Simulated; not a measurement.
# Pt4Pr2, PBE: a self-consistent calculation at fixed positions

Program: an electronic-structure code (development build), plane waves with its own PAW datasets. The cell is a known structure type with other elements put in, at an estimated volume. It was generated, and needn't be a real material.

## Input

Lengths are in Å, energies in eV and positions fractional. Keys for the starting density, mixing and convergence are left out.

```yaml
crystal:
  lattice:
    - [0.0, 3.900656, 3.900656]
    - [3.900656, 0.0, 3.900656]
    - [3.900656, 3.900656, 0.0]
  atoms:
    - { symbol: Pt, position: [0.625, 0.625, 0.625] }
    - { symbol: Pt, position: [0.125, 0.625, 0.625] }
    - { symbol: Pt, position: [0.625, 0.625, 0.125] }
    - { symbol: Pt, position: [0.625, 0.125, 0.625] }
    - { symbol: Pr, position: [0.0, 0.0, 0.0] }
    - { symbol: Pr, position: [0.25, 0.25, 0.25] }
kpoints:
  mp_grid: { grid: [4, 4, 4], shift: [0.0, 0.0, 0.0] }
magnetization:
  spin_polarized: false
scf:
  occupations: { method: fermi_dirac, width: 0.0219 }
  lower_state_search: "off"
hamiltonian:
  pseudopotentials: { kind: paw }
  xc: pbe
basis:
  ecutwfc: 420
```

## Result

- Free energy: -63966.0627 eV per cell, -10661.0105 eV per atom (its zero depends on the PAW datasets)
- Energy extrapolated to zero smearing: -63966.0280 eV per cell
- Valence electrons: 98
- k-points at the start of the run: 8
- Spin: not polarised

Electrons near each atom are the smooth valence density's integral over a sphere (radii in Å: Pt 1.40, Pr 1.40). The spheres may overlap, only waves up to 11 Å⁻¹ are summed, and the values aren't ionic charges.

| Atom | Electrons |
|---|---|
| Pt 1 | 17.02 |
| Pt 2 | 17.02 |
| Pt 3 | 17.02 |
| Pt 4 | 17.02 |
| Pr 5 | 10.46 |
| Pr 6 | 10.46 |

Long-wave Fourier components of the smooth valence density, as its integral over the cell times exp(-iG·r), in electrons:

| h k l | d, Å | Re | Im |
|---|---|---|---|
| 0 0 1 | 4.504 | -11.5 | 11.5 |
| 0 1 0 | 4.504 | -11.5 | 11.5 |
| 1 0 0 | 4.504 | -11.5 | 11.5 |
| 1 1 1 | 4.504 | -11.5 | -11.5 |
| 0 1 -1 | 2.758 | 9.67 | 0.00 |
| 1 0 -1 | 2.758 | 9.67 | 0.00 |
| 1 1 2 | 2.758 | 9.67 | 0.00 |
| 1 2 1 | 2.758 | 9.67 | 0.00 |
| 1 -1 0 | 2.758 | 9.67 | 0.00 |
| 2 1 1 | 2.758 | 9.67 | 0.00 |
| 0 1 2 | 2.352 | 15.3 | 15.3 |
| 0 2 1 | 2.352 | 15.3 | 15.3 |
| 1 0 2 | 2.352 | 15.3 | 15.3 |
| 1 1 -1 | 2.352 | 15.3 | -15.3 |

This state isn't known to be the ground state.
